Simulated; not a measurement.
# K2F4V, r2SCAN: a self-consistent calculation at fixed positions

Program: an electronic-structure code (development build), plane waves with its own PAW datasets. The cell is a known structure type with other elements put in, at an estimated volume. It was generated, and needn't be a real material.

## Input

Lengths are in Å, energies in eV and positions fractional. Keys for the starting density, mixing and convergence are left out.

```yaml
crystal:
  lattice:
    - [0.0, 3.99804518, 0.0]
    - [3.99804518, 0.0, 0.0]
    - [1.99902209, 1.99902209, -6.45766061]
  atoms:
    - { symbol: K, position: [0.3538, 0.3538, 0.2924] }
    - { symbol: K, position: [0.6462, 0.6462, 0.7076] }
    - { symbol: F, position: [0.0, 0.5, 0.0] }
    - { symbol: F, position: [0.5, 0.0, 0.0] }
    - { symbol: V, position: [0.0, 0.0, 0.0] }
    - { symbol: F, position: [0.1546, 0.1546, 0.6908] }
    - { symbol: F, position: [0.8454, 0.8454, 0.3092] }
kpoints:
  mp_grid: { grid: [5, 5, 3], shift: [0.5, 0.5, 0.0] }
magnetization:
  spin_polarized: true
scf:
  occupations: { method: fermi_dirac }
hamiltonian:
  pseudopotentials: { kind: paw }
  xc: r2scan
basis:
  ecutwfc: 500
```

## Result

- Free energy: -9250.6541 eV per cell, -1321.5220 eV per atom (its zero depends on the PAW datasets)
- Energy extrapolated to zero smearing: -9250.6539 eV per cell
- Valence electrons: 59
- k-points at the start of the run: 24
- Spin: collinear
- Total spin moment of the cell: about 3.0 μB

Electrons near each atom are the smooth valence density's integral over a sphere (radii in Å: K 1.40, F 0.96, V 1.40). The spheres may overlap, only waves up to 11 Å⁻¹ are summed, and the values aren't ionic charges. The spin moments are the program's own, from other spheres that don't overlap.

| Atom | Electrons | Spin moment, μB |
|---|---|---|
| K 1 | 7.86 | 0.00 |
| K 2 | 7.86 | 0.00 |
| F 3 | 6.81 | 0.04 |
| F 4 | 6.81 | 0.04 |
| V 5 | 12.80 | 2.17 |
| F 6 | 6.76 | 0.02 |
| F 7 | 6.76 | 0.02 |

Long-wave Fourier components of the smooth valence density, as its integral over the cell times exp(-iG·r), in electrons:

| h k l | d, Å | Re | Im |
|---|---|---|---|
| 0 0 1 | 6.458 | 16.1 | 0.00 |
| 0 1 1 | 3.819 | 9.23 | 0.00 |
| 1 0 1 | 3.819 | 9.23 | 0.00 |
| 0 1 0 | 3.819 | 9.23 | 0.00 |
| 1 0 0 | 3.819 | 9.23 | 0.00 |
| 0 0 2 | 3.229 | 2.46 | 0.00 |
| 0 1 2 | 2.930 | 6.74 | 0.00 |
| 1 0 2 | 2.930 | 6.74 | 0.00 |
| 0 1 -1 | 2.930 | 6.74 | 0.00 |
| 1 0 -1 | 2.930 | 6.74 | 0.00 |
| 1 1 1 | 2.827 | 17.7 | 0.00 |
| 1 -1 0 | 2.827 | 17.7 | 0.00 |
| 1 1 0 | 2.590 | -8.58 | 0.00 |
| 1 1 2 | 2.590 | -8.58 | 0.00 |

This state isn't known to be the ground state.
